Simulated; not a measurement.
# Ge, a composed functional: a self-consistent calculation at fixed positions

Program: an electronic-structure code (development build), plane waves with its own PAW datasets. The cell is a known structure type with other elements put in, at an estimated volume. It was generated, and needn't be a real material.

## Input

Lengths are in Å, energies in eV and positions fractional. Keys for the starting density, mixing and convergence are left out.

```yaml
crystal:
  lattice:
    - [0.0, 1.983492, 1.983492]
    - [1.983492, 0.0, 1.983492]
    - [1.983492, 1.983492, 0.0]
  atoms:
    - { symbol: Ge, position: [0.0, 0.0, 0.0] }
kpoints:
  mp_grid: { grid: [8, 8, 8], shift: [0.0, 0.0, 0.0] }
magnetization:
  spin_polarized: false
scf:
  occupations: { method: cold, width: 0.0185 }
  lower_state_search: "off"
hamiltonian:
  pseudopotentials: { kind: paw }
  xc:
    exchange: { pbe: { weight: 1.0, kappa: 1.147, mu: 0.1442 } }
    correlation: pbesol
basis:
  ecutwfc: 420
```

## Result

- Free energy: -4265.1650 eV per cell, -4265.1650 eV per atom (its zero depends on the PAW datasets)
- Energy extrapolated to zero smearing: -4265.1650 eV per cell
- Valence electrons: 14
- k-points at the start of the run: 29
- Spin: not polarised

Electrons near each atom are the smooth valence density's integral over a sphere (radii in Å: Ge 1.40). The spheres may overlap, only waves up to 11 Å⁻¹ are summed, and the values aren't ionic charges.

| Atom | Electrons |
|---|---|
| Ge 1 | 12.95 |

Long-wave Fourier components of the smooth valence density, as its integral over the cell times exp(-iG·r), in electrons:

| h k l | d, Å | Re | Im |
|---|---|---|---|
| 0 0 1 | 2.290 | 8.08 | 0.00 |
| 0 1 0 | 2.290 | 8.08 | 0.00 |
| 1 0 0 | 2.290 | 8.08 | 0.00 |
| 1 1 1 | 2.290 | 8.08 | 0.00 |
| 0 1 1 | 1.984 | 7.22 | 0.00 |
| 1 0 1 | 1.984 | 7.22 | 0.00 |
| 1 1 0 | 1.984 | 7.22 | 0.00 |
| 0 1 -1 | 1.403 | 5.24 | 0.00 |
| 1 0 -1 | 1.403 | 5.24 | 0.00 |
| 1 1 2 | 1.403 | 5.24 | 0.00 |
| 1 2 1 | 1.403 | 5.24 | 0.00 |
| 1 -1 0 | 1.403 | 5.24 | 0.00 |
| 2 1 1 | 1.403 | 5.24 | 0.00 |
| 0 1 2 | 1.196 | 4.28 | 0.00 |

This state isn't known to be the ground state.
